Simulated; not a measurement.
# Hf2Na6, a composed functional: a self-consistent calculation at fixed positions

Program: an electronic-structure code (development build), plane waves with its own PAW datasets. The cell is a known structure type with other elements put in, at an estimated volume. It was generated, and needn't be a real material.

## Input

Lengths are in Å, energies in eV and positions fractional. Keys for the starting density, mixing and convergence are left out.

```yaml
crystal:
  lattice:
    - [5.027255, 0.0, 0.0]
    - [-2.513627, 4.353733, 0.0]
    - [0.0, 0.0, 8.874764]
  atoms:
    - { symbol: Hf, position: [0.3333, 0.6667, 0.25] }
    - { symbol: Hf, position: [0.6666, 0.3333, 0.75] }
    - { symbol: Na, position: [0.0, 0.0, 0.25] }
    - { symbol: Na, position: [0.0, 0.0, 0.75] }
    - { symbol: Na, position: [0.3333, 0.6667, 0.583] }
    - { symbol: Na, position: [0.6666, 0.3333, 0.083] }
    - { symbol: Na, position: [0.3333, 0.6667, 0.917] }
    - { symbol: Na, position: [0.6667, 0.3334, 0.417] }
kpoints:
  mp_grid: { grid: [3, 3, 1], shift: [0, 0, 0] }
magnetization:
  spin_polarized: false
scf:
  occupations: { method: fermi_dirac, width: 0.1264 }
hamiltonian:
  pseudopotentials: { kind: paw }
  xc: { exchange: pbe, correlation: pbe, exx: { coeff: 0.125 } }
basis:
  ecutwfc: 420
```

## Result

The hybrid ran on the mesh above. Its free energy and density were then corrected to a 4×4×2 mesh, by adding the change that a PBE run showed between the two meshes.

- Free energy: -40349.0291 eV per cell, -5043.6286 eV per atom (its zero depends on the PAW datasets)
- Valence electrons: 106
- k-points at the start of the run: 5
- Spin: not polarised

Electrons near each atom are the smooth valence density's integral over a sphere (radii in Å: Hf 1.40, Na 1.40). The spheres may overlap, only waves up to 11 Å⁻¹ are summed, and the values aren't ionic charges.

| Atom | Electrons |
|---|---|
| Hf 1 | 23.79 |
| Hf 2 | 23.79 |
| Na 3 | 8.51 |
| Na 4 | 8.51 |
| Na 5 | 8.47 |
| Na 6 | 8.47 |
| Na 7 | 8.47 |
| Na 8 | 8.47 |

Long-wave Fourier components of the smooth valence density, as its integral over the cell times exp(-iG·r), in electrons:

| h k l | d, Å | Re | Im |
|---|---|---|---|
| 0 0 2 | 4.437 | -41.9 | 0.00 |
| 0 1 0 | 4.354 | -20.8 | 0.00 |
| 1 0 0 | 4.354 | -20.8 | -0.01 |
| 1 -1 0 | 4.354 | -20.8 | -0.01 |
| 0 1 1 | 3.909 | 21.9 | 0.00 |
| 0 1 -1 | 3.909 | -21.9 | 0.00 |
| 1 0 1 | 3.909 | -21.8 | -0.01 |
| 1 0 -1 | 3.909 | 21.8 | 0.01 |
| 1 -1 1 | 3.909 | 21.9 | 0.01 |
| 1 -1 -1 | 3.909 | -21.9 | -0.01 |
| 0 1 2 | 3.108 | -2.49 | 0.00 |
| 0 1 -2 | 3.108 | -2.48 | 0.00 |
| 1 0 2 | 3.108 | -2.48 | 0.01 |
| 1 0 -2 | 3.108 | -2.47 | 0.00 |

This state isn't known to be the ground state.
